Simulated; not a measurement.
# Lu2Si2Al, r2SCAN: a self-consistent calculation at fixed positions

Program: an electronic-structure code (development build), plane waves with its own PAW datasets. The cell is disordered. It was generated, and needn't be a real material.

## Input

Lengths are in Å, energies in eV and positions fractional. Keys for the starting density, mixing and convergence are left out.

```yaml
crystal:
  lattice:
    - [4.42528, -0.123735, 1.120484]
    - [0.177166, 5.015092, -0.552374]
    - [-0.580228, 0.701851, 4.524613]
  atoms:
    - { symbol: Lu, position: [0.819031, 0.528966, 0.295526] }
    - { symbol: Lu, position: [0.199798, 0.239457, 0.768092] }
    - { symbol: Si, position: [0.524518, 0.06067, 0.206716] }
    - { symbol: Si, position: [0.295247, 0.748769, 0.537189] }
    - { symbol: Al, position: [0.740704, 0.846168, 0.788335] }
kpoints:
  mp_grid: { grid: [4, 4, 4], shift: [0.0, 0.0, 0.0] }
magnetization:
  spin_polarized: false
scf:
  occupations: { method: tetrahedron }
  lower_state_search: "off"
hamiltonian:
  pseudopotentials: { kind: paw }
  xc: r2scan
basis:
  ecutwfc: 500
```

## Result

- Free energy: -31305.6407 eV per cell, -6261.1281 eV per atom (its zero depends on the PAW datasets)
- Valence electrons: 61
- k-points at the start of the run: 36
- Spin: not polarised

Electrons near each atom are the smooth valence density's integral over a sphere (radii in Å: Lu 1.40, Si 1.40, Al 1.40). The spheres may overlap, only waves up to 11 Å⁻¹ are summed, and the values aren't ionic charges.

| Atom | Electrons |
|---|---|
| Lu 1 | 23.01 |
| Lu 2 | 22.98 |
| Si 3 | 3.54 |
| Si 4 | 3.65 |
| Al 5 | 2.30 |

Long-wave Fourier components of the smooth valence density, as its integral over the cell times exp(-iG·r), in electrons:

| h k l | d, Å | Re | Im |
|---|---|---|---|
| 0 1 0 | 5.043 | -16.2 | -14.4 |
| 0 0 1 | 4.581 | -4.85 | 0.48 |
| 1 0 0 | 4.535 | 12.0 | -1.27 |
| 0 1 1 | 3.464 | 25.9 | 13.2 |
| 1 0 1 | 3.427 | 31.7 | -5.36 |
| 1 -1 0 | 3.414 | 11.0 | -12.8 |
| 1 1 0 | 3.332 | -27.8 | -20.9 |
| 0 1 -1 | 3.322 | -13.9 | -21.8 |
| 1 0 -1 | 3.051 | -32.9 | -4.36 |
| 1 1 1 | 2.852 | -6.73 | -2.00 |
| 1 -1 1 | 2.817 | -16.2 | 25.4 |
| 1 -1 -1 | 2.664 | 22.4 | -15.2 |
| 1 1 -1 | 2.561 | 6.15 | 8.39 |
| 0 2 0 | 2.522 | -1.02 | -7.79 |

This state isn't known to be the ground state.
